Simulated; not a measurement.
# O3TiDy, r2SCAN: a self-consistent calculation at fixed positions

Program: an electronic-structure code (development build), plane waves with its own PAW datasets. The cell is a known structure type with other elements put in, then strained and with its atoms displaced. It was generated, and needn't be a real material.

## Input

Lengths are in Å, energies in eV and positions fractional. Keys for the starting density, mixing and convergence are left out.

```yaml
crystal:
  lattice:
    - [3.819921, -0.000689, 0.002829]
    - [-0.000689, 3.816643, 0.004734]
    - [0.002829, 0.004734, 3.820461]
  atoms:
    - { symbol: O, position: [0.491872, 0.493116, 0.99582] }
    - { symbol: O, position: [0.00462, 0.495763, 0.488949] }
    - { symbol: O, position: [0.48685, 0.995709, 0.50195] }
    - { symbol: Ti, position: [0.500916, 0.497046, 0.495714] }
    - { symbol: Dy, position: [0.994198, 0.009831, 0.007524] }
kpoints:
  mp_grid: { grid: [5, 5, 5], shift: [0.0, 0.5, 0.0] }
magnetization:
  spin_polarized: false
scf:
  occupations: { method: fermi_dirac, width: 0.1446 }
  lower_state_search: standard
hamiltonian:
  pseudopotentials: { kind: paw }
  xc: r2scan
basis:
  ecutwfc: 500
```

## Result

- Free energy: -14833.0496 eV per cell, -2966.6099 eV per atom (its zero depends on the PAW datasets)
- Energy extrapolated to zero smearing: -14832.7698 eV per cell
- Valence electrons: 50
- k-points at the start of the run: 63
- Spin: not polarised

Electrons near each atom are the smooth valence density's integral over a sphere (radii in Å: O 0.95, Ti 1.40, Dy 1.40). The spheres may overlap, only waves up to 11 Å⁻¹ are summed, and the values aren't ionic charges.

| Atom | Electrons |
|---|---|
| O 1 | 5.83 |
| O 2 | 5.83 |
| O 3 | 5.83 |
| Ti 4 | 12.57 |
| Dy 5 | 17.76 |

Long-wave Fourier components of the smooth valence density, as the integral over the cell of the density times exp(-iG·r), in electrons:

| h k l | d, Å | Re | Im |
|---|---|---|---|
| 0 0 1 | 3.820 | 1.05 | -1.09 |
| 1 0 0 | 3.820 | 1.06 | -0.25 |
| 0 1 0 | 3.817 | 1.03 | -1.29 |
| 0 1 1 | 2.704 | 14.1 | -0.93 |
| 1 0 1 | 2.703 | 14.2 | -0.19 |
| 1 -1 0 | 2.700 | 14.1 | 1.03 |
| 1 1 0 | 2.699 | 14.1 | -0.27 |
| 1 0 -1 | 2.699 | 14.1 | 1.48 |
| 0 1 -1 | 2.697 | 14.1 | -0.65 |
| 1 1 1 | 2.208 | 14.8 | 0.07 |
| 1 -1 -1 | 2.206 | 14.7 | 1.43 |
| 1 -1 1 | 2.204 | 14.8 | 0.80 |
| 1 1 -1 | 2.202 | 14.7 | 0.70 |
| 0 0 2 | 1.910 | 21.3 | -0.05 |

This state isn't known to be the ground state. Spin polarisation was switched off, and a magnetic state may lie much lower.
